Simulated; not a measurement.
# Lu4Fe2Si2O8, r2SCAN: a self-consistent calculation at fixed positions

Program: an electronic-structure code (development build), plane waves with its own PAW datasets. The cell is a known structure type with other elements put in, at an estimated volume. It was generated, and needn't be a real material.

## Input

Lengths are in Å, energies in eV and positions fractional. Keys for the starting density, mixing and convergence are left out.

```yaml
crystal:
  lattice:
    - [6.80004, 0.0, 0.0]
    - [0.0, 5.796734, 0.0]
    - [0.0, 0.0, 5.385888]
  atoms:
    - { symbol: Lu, position: [0.24615, 0.33081, 0.00692] }
    - { symbol: Lu, position: [0.25385, 0.66919, 0.50692] }
    - { symbol: Lu, position: [0.75385, 0.33081, 0.00692] }
    - { symbol: Lu, position: [0.74615, 0.66919, 0.50692] }
    - { symbol: Fe, position: [0.5, 0.82806, 0.99801] }
    - { symbol: Fe, position: [0.0, 0.17194, 0.49801] }
    - { symbol: Si, position: [0.0, 0.83175, 0.00943] }
    - { symbol: Si, position: [0.5, 0.16825, 0.50943] }
    - { symbol: O, position: [0.21837, 0.68523, 0.89528] }
    - { symbol: O, position: [0.28163, 0.31477, 0.39528] }
    - { symbol: O, position: [0.78163, 0.68523, 0.89528] }
    - { symbol: O, position: [0.71837, 0.31477, 0.39528] }
    - { symbol: O, position: [0.0, 0.12537, 0.92156] }
    - { symbol: O, position: [0.5, 0.87463, 0.42156] }
    - { symbol: O, position: [0.5, 0.17326, 0.84733] }
    - { symbol: O, position: [0.0, 0.82674, 0.34733] }
kpoints:
  mp_grid: { grid: [3, 3, 4], shift: [0.5, 0.5, 0.5] }
magnetization:
  spin_polarized: false
scf:
  occupations: { method: fermi_dirac }
  lower_state_search: "off"
hamiltonian:
  pseudopotentials: { kind: paw }
  xc: r2scan
basis:
  ecutwfc: 500
```

## Result

- Free energy: -73780.0180 eV per cell, -4611.2511 eV per atom (its zero depends on the PAW datasets)
- Energy extrapolated to zero smearing: -73779.8900 eV per cell
- Valence electrons: 188
- k-points at the start of the run: 8
- Spin: not polarised

Electrons near each atom are the smooth valence density's integral over a sphere (radii in Å: Lu 1.40, Fe 1.40, Si 1.40, O 0.95). The spheres may overlap, only waves up to 11 Å⁻¹ are summed, and the values aren't ionic charges.

| Atom | Electrons |
|---|---|
| Lu 1 | 23.27 |
| Lu 2 | 23.27 |
| Lu 3 | 23.27 |
| Lu 4 | 23.27 |
| Fe 5 | 15.52 |
| Fe 6 | 15.52 |
| Si 7 | 4.83 |
| Si 8 | 4.83 |
| O 9 | 5.82 |
| O 10 | 5.82 |
| O 11 | 5.82 |
| O 12 | 5.82 |
| O 13 | 5.85 |
| O 14 | 5.85 |
| O 15 | 5.83 |
| O 16 | 5.83 |

Long-wave Fourier components of the smooth valence density, as its integral over the cell times exp(-iG·r), in electrons:

| h k l | d, Å | Re | Im |
|---|---|---|---|
| 0 1 0 | 5.797 | -22.7 | 0.00 |
| 1 1 0 | 4.411 | 0.00 | -16.8 |
| 1 -1 0 | 4.411 | 0.00 | 16.8 |
| 1 0 1 | 4.222 | -14.8 | -1.71 |
| 1 0 -1 | 4.222 | -14.8 | 1.71 |
| 0 1 1 | 3.946 | -3.77 | -39.4 |
| 0 1 -1 | 3.946 | 3.77 | -39.4 |
| 1 1 1 | 3.413 | -8.87 | -1.57 |
| 1 1 -1 | 3.413 | -8.87 | 1.57 |
| 1 -1 1 | 3.413 | -8.87 | -1.57 |
| 1 -1 -1 | 3.413 | -8.87 | 1.57 |
| 2 0 0 | 3.400 | -44.4 | 0.00 |
| 2 1 0 | 2.933 | 60.9 | 0.00 |
| 2 -1 0 | 2.933 | 60.9 | 0.00 |

This state isn't known to be the ground state.
